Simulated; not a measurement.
# GeBaAg2SSe3, r2SCAN: a self-consistent calculation at fixed positions

Program: an electronic-structure code (development build), plane waves with its own PAW datasets. The cell is a crystal's, with a point defect. It was generated, and needn't be a real material.

## Input

Lengths are in Å, energies in eV and positions fractional. Keys for the starting density, mixing and convergence are left out.

```yaml
crystal:
  lattice:
    - [-3.409979, 3.54494, 4.181403]
    - [3.292497, -3.443318, 3.9915]
    - [3.520654, 3.55087, -4.091971]
  atoms:
    - { symbol: Ge, position: [0.474467, 0.534295, 0.990736] }
    - { symbol: Ba, position: [0.98014, 0.033245, 0.000757] }
    - { symbol: Ag, position: [0.754207, 0.211866, 0.531588] }
    - { symbol: Ag, position: [0.293367, 0.809441, 0.43105] }
    - { symbol: S, position: [0.859248, 0.761638, 0.28278] }
    - { symbol: Se, position: [0.446374, 0.451956, 0.608164] }
    - { symbol: Se, position: [0.140524, 0.545396, 0.996235] }
    - { symbol: Se, position: [0.564631, 0.215894, 0.066115] }
kpoints:
  mp_grid: { grid: [4, 4, 4], shift: [0.0, 0.0, 0.5] }
magnetization:
  spin_polarized: false
scf:
  occupations: { method: fermi_dirac }
  lower_state_search: "off"
hamiltonian:
  pseudopotentials: { kind: paw }
  xc: r2scan
basis:
  ecutwfc: 500
```

## Result

- Free energy: -42819.3025 eV per cell, -5352.4128 eV per atom (its zero depends on the PAW datasets)
- Energy extrapolated to zero smearing: -42819.3022 eV per cell
- Valence electrons: 116
- k-points at the start of the run: 32
- Spin: not polarised

Electrons near each atom are the smooth valence density's integral over a sphere (radii in Å: Ge 1.40, Ba 1.40, Ag 1.40, S 1.32, Se 1.40). The spheres may overlap, only waves up to 11 Å⁻¹ are summed, and the values aren't ionic charges.

| Atom | Electrons |
|---|---|
| Ge 1 | 13.62 |
| Ba 2 | 7.35 |
| Ag 3 | 17.97 |
| Ag 4 | 18.17 |
| S 5 | 5.48 |
| Se 6 | 15.19 |
| Se 7 | 15.57 |
| Se 8 | 15.14 |

Long-wave Fourier components of the smooth valence density, as its integral over the cell times exp(-iG·r), in electrons:

| h k l | d, Å | Re | Im |
|---|---|---|---|
| 1 0 0 | 5.425 | -23.6 | -6.74 |
| 1 0 -1 | 5.308 | 5.88 | -1.09 |
| 0 1 -1 | 5.288 | -25.7 | 9.37 |
| 0 1 0 | 5.155 | -18.7 | -8.73 |
| 0 0 1 | 4.992 | 2.40 | -3.97 |
| 1 -1 0 | 4.835 | -16.5 | 3.37 |
| 1 1 -1 | 4.084 | -17.5 | 14.2 |
| 1 -1 1 | 3.546 | 5.69 | 11.9 |
| 1 -1 -1 | 3.404 | 20.7 | -10.3 |
| 2 0 -1 | 3.181 | 36.3 | -33.2 |
| 1 1 -2 | 3.167 | 12.2 | 21.5 |
| 1 1 0 | 3.155 | 41.4 | 24.2 |
| 0 2 -1 | 3.062 | 25.4 | -37.5 |
| 1 0 1 | 2.978 | 0.71 | -7.65 |

This state isn't known to be the ground state.
